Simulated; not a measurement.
# La2In2O6, revPBE0: a self-consistent calculation at fixed positions

Program: an electronic-structure code (development build), plane waves with its own PAW datasets. The cell is a known structure type with other elements put in, at an estimated volume. It was generated, and needn't be a real material.

## Input

Lengths are in Å, energies in eV and positions fractional. Keys for the starting density, mixing and convergence are left out.

```yaml
crystal:
  lattice:
    - [2.856116, 1.648979, 4.648791]
    - [-2.856116, 1.648979, 4.648791]
    - [0.0, -3.297957, 4.648791]
  atoms:
    - { symbol: La, position: [0.25, 0.25, 0.25] }
    - { symbol: La, position: [0.75, 0.75, 0.75] }
    - { symbol: In, position: [0.0, 0.0, 0.0] }
    - { symbol: In, position: [0.5, 0.5, 0.5] }
    - { symbol: O, position: [0.7781, 0.7219, 0.25] }
    - { symbol: O, position: [0.25, 0.7781, 0.7219] }
    - { symbol: O, position: [0.7219, 0.25, 0.7781] }
    - { symbol: O, position: [0.2219, 0.2781, 0.75] }
    - { symbol: O, position: [0.75, 0.2219, 0.2781] }
    - { symbol: O, position: [0.2781, 0.75, 0.2219] }
kpoints:
  mp_grid: { grid: [2, 2, 2], shift: [0, 0, 0] }
magnetization:
  spin_polarized: false
scf:
  occupations: { method: fermi_dirac }
hamiltonian:
  pseudopotentials: { kind: paw }
  xc: revpbe0
basis:
  ecutwfc: 420
```

## Result

The hybrid ran on the mesh above. Its free energy and density were then corrected to a 4×4×4 mesh, by adding the change that a revPBE run showed between the two meshes.

- Free energy: -27145.1324 eV per cell, -2714.5132 eV per atom (its zero depends on the PAW datasets)
- Valence electrons: 84
- k-points at the start of the run: 4
- Spin: not polarised

Electrons near each atom are the smooth valence density's integral over a sphere (radii in Å: La 1.40, In 1.40, O 0.95). The spheres may overlap, only waves up to 11 Å⁻¹ are summed, and the values aren't ionic charges.

| Atom | Electrons |
|---|---|
| La 1 | 7.96 |
| La 2 | 7.96 |
| In 3 | 12.40 |
| In 4 | 12.40 |
| O 5 | 5.79 |
| O 6 | 5.79 |
| O 7 | 5.79 |
| O 8 | 5.79 |
| O 9 | 5.79 |
| O 10 | 5.79 |

Long-wave Fourier components of the smooth valence density, as the integral over the cell of the density times exp(-iG·r), in electrons:

| h k l | d, Å | Re | Im |
|---|---|---|---|
| 0 1 1 | 4.035 | 17.0 | 0.00 |
| 1 0 1 | 4.035 | 17.0 | 0.00 |
| 1 1 0 | 4.035 | 17.0 | 0.00 |
| 1 -1 0 | 2.856 | 12.6 | 0.00 |
| 0 1 -1 | 2.856 | 12.6 | 0.00 |
| 1 0 -1 | 2.856 | 12.6 | 0.00 |
| 1 2 1 | 2.850 | 13.1 | 0.00 |
| 2 1 1 | 2.850 | 13.1 | 0.00 |
| 1 1 2 | 2.850 | 13.1 | 0.00 |
| 0 2 1 | 2.433 | -5.45 | 0.00 |
| 2 0 1 | 2.433 | 5.45 | 0.00 |
| 1 2 0 | 2.433 | 5.45 | 0.00 |
| 2 1 0 | 2.433 | -5.45 | 0.00 |
| 0 1 2 | 2.433 | 5.45 | 0.00 |

This state isn't known to be the ground state.
